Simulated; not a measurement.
# Ge2YbRh2, PBE: a self-consistent calculation at fixed positions

Program: an electronic-structure code (development build), plane waves with its own PAW datasets. The cell matches entry 1538027 of the Crystallography Open Database, at 1.045 times its volume per atom.

## Input

Lengths are in Å, energies in eV and positions fractional. Keys for the starting density, mixing and convergence are left out.

```yaml
crystal:
  lattice:
    - [0.0, 4.121559, 0.0]
    - [4.121559, 0.0, 0.0]
    - [2.06078, 2.06078, -5.106289]
  atoms:
    - { symbol: Ge, position: [0.375, 0.375, 0.25] }
    - { symbol: Ge, position: [0.625, 0.625, 0.75] }
    - { symbol: Yb, position: [0.0, 0.0, 0.0] }
    - { symbol: Rh, position: [0.75, 0.25, 0.5] }
    - { symbol: Rh, position: [0.25, 0.75, 0.5] }
kpoints:
  mp_grid: { grid: [5, 5, 4], shift: [0.0, 0.0, 0.5] }
magnetization:
  spin_polarized: false
scf:
  occupations: { method: fermi_dirac }
  lower_state_search: "off"
hamiltonian:
  pseudopotentials: { kind: paw }
  xc: pbe
basis:
  ecutwfc: 420
```

## Result

- Free energy: -35194.8568 eV per cell, -7038.9714 eV per atom (its zero depends on the PAW datasets)
- Energy extrapolated to zero smearing: -35194.7822 eV per cell
- Valence electrons: 86
- k-points at the start of the run: 30
- Spin: not polarised

Electrons near each atom are the smooth valence density's integral over a sphere (radii in Å: Ge 1.40, Yb 1.40, Rh 1.40). The spheres may overlap, only waves up to 11 Å⁻¹ are summed, and the values aren't ionic charges.

| Atom | Electrons |
|---|---|
| Ge 1 | 13.45 |
| Ge 2 | 13.45 |
| Yb 3 | 22.10 |
| Rh 4 | 16.50 |
| Rh 5 | 16.50 |

Long-wave Fourier components of the smooth valence density, as its integral over the cell times exp(-iG·r), in electrons:

| h k l | d, Å | Re | Im |
|---|---|---|---|
| 0 0 1 | 5.106 | -8.21 | 0.00 |
| 0 1 1 | 3.822 | 3.15 | 0.00 |
| 1 0 1 | 3.822 | 3.15 | 0.00 |
| 0 1 0 | 3.822 | 3.15 | 0.00 |
| 1 0 0 | 3.822 | 3.15 | 0.00 |
| 1 1 1 | 2.914 | 14.2 | 0.00 |
| 1 -1 0 | 2.914 | 14.2 | 0.00 |
| 0 1 2 | 2.625 | 27.6 | 0.00 |
| 0 1 -1 | 2.625 | 27.6 | 0.00 |
| 1 0 2 | 2.625 | 27.6 | 0.00 |
| 1 0 -1 | 2.625 | 27.6 | 0.00 |
| 0 0 2 | 2.553 | 15.4 | 0.00 |
| 1 1 0 | 2.531 | 32.8 | 0.00 |
| 1 1 2 | 2.531 | 32.8 | 0.00 |

This state isn't known to be the ground state.
